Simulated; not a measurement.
# CuB2, r2SCAN with spin-orbit coupling: a self-consistent calculation at fixed positions

Program: an electronic-structure code (development build), plane waves with its own PAW datasets. The cell is a known structure type with other elements put in, then strained and with its atoms displaced. It was generated, and needn't be a real material.

## Input

Lengths are in Å, energies in eV and positions fractional. Keys for the starting density, mixing and convergence are left out.

```yaml
crystal:
  lattice:
    - [2.968598, -0.018851, 0.023416]
    - [-1.500625, 2.579613, -0.036214]
    - [0.025952, -0.031361, 3.257945]
  atoms:
    - { symbol: Cu, position: [0.008369, 0.009061, 0.008041], spin: 1, spin_axis: [0.00797, -0.00963, 0.99992] }
    - { symbol: B, position: [0.336715, 0.677947, 0.492486] }
    - { symbol: B, position: [0.672457, 0.32959, 0.490962] }
kpoints:
  mp_grid: { grid: [7, 7, 6], shift: [0.0, 0.5, 0.5] }
magnetization:
  noncollinear: true
  spin_orbit: true
scf:
  occupations: { method: cold, width: 0.1887 }
hamiltonian:
  pseudopotentials: { kind: paw_fr }
  xc: r2scan
basis:
  ecutwfc: 500
```

## Result

- Free energy: -6941.4574 eV per cell, -2313.8191 eV per atom (its zero depends on the PAW datasets)
- Energy extrapolated to zero smearing: -6941.4560 eV per cell
- Valence electrons: 25
- k-points at the start of the run: 294
- Spin: spinor wavefunctions, with every site's spin moment under 0.01 μB

Electrons near each atom are the smooth valence density's integral over a sphere (radii in Å: Cu 1.40, B 1.15). The spheres may overlap, only waves up to 11 Å⁻¹ are summed, and the values aren't ionic charges.

| Atom | Electrons |
|---|---|
| Cu 1 | 18.84 |
| B 2 | 3.39 |
| B 3 | 3.39 |

Long-wave Fourier components of the smooth valence density, as its integral over the cell times exp(-iG·r), in electrons:

| h k l | d, Å | Re | Im |
|---|---|---|---|
| 0 0 1 | 3.257 | 11.8 | -0.94 |
| 1 -1 0 | 2.584 | 12.3 | 0.07 |
| 0 1 0 | 2.570 | 12.5 | -0.75 |
| 1 0 0 | 2.557 | 12.4 | -0.68 |
| 1 -1 1 | 2.048 | 12.3 | -0.51 |
| 0 1 -1 | 2.036 | 12.1 | -0.11 |
| 1 0 1 | 2.015 | 12.0 | -1.17 |
| 1 0 -1 | 2.007 | 12.0 | -0.06 |
| 1 -1 -1 | 2.002 | 12.0 | 0.60 |
| 0 1 1 | 1.999 | 11.8 | -1.22 |
| 0 0 2 | 1.629 | 9.96 | -0.90 |
| 1 -2 0 | 1.492 | 8.51 | 0.53 |
| 2 -1 0 | 1.484 | 8.50 | -0.41 |
| 1 1 0 | 1.476 | 8.29 | -0.92 |

This state isn't known to be the ground state.
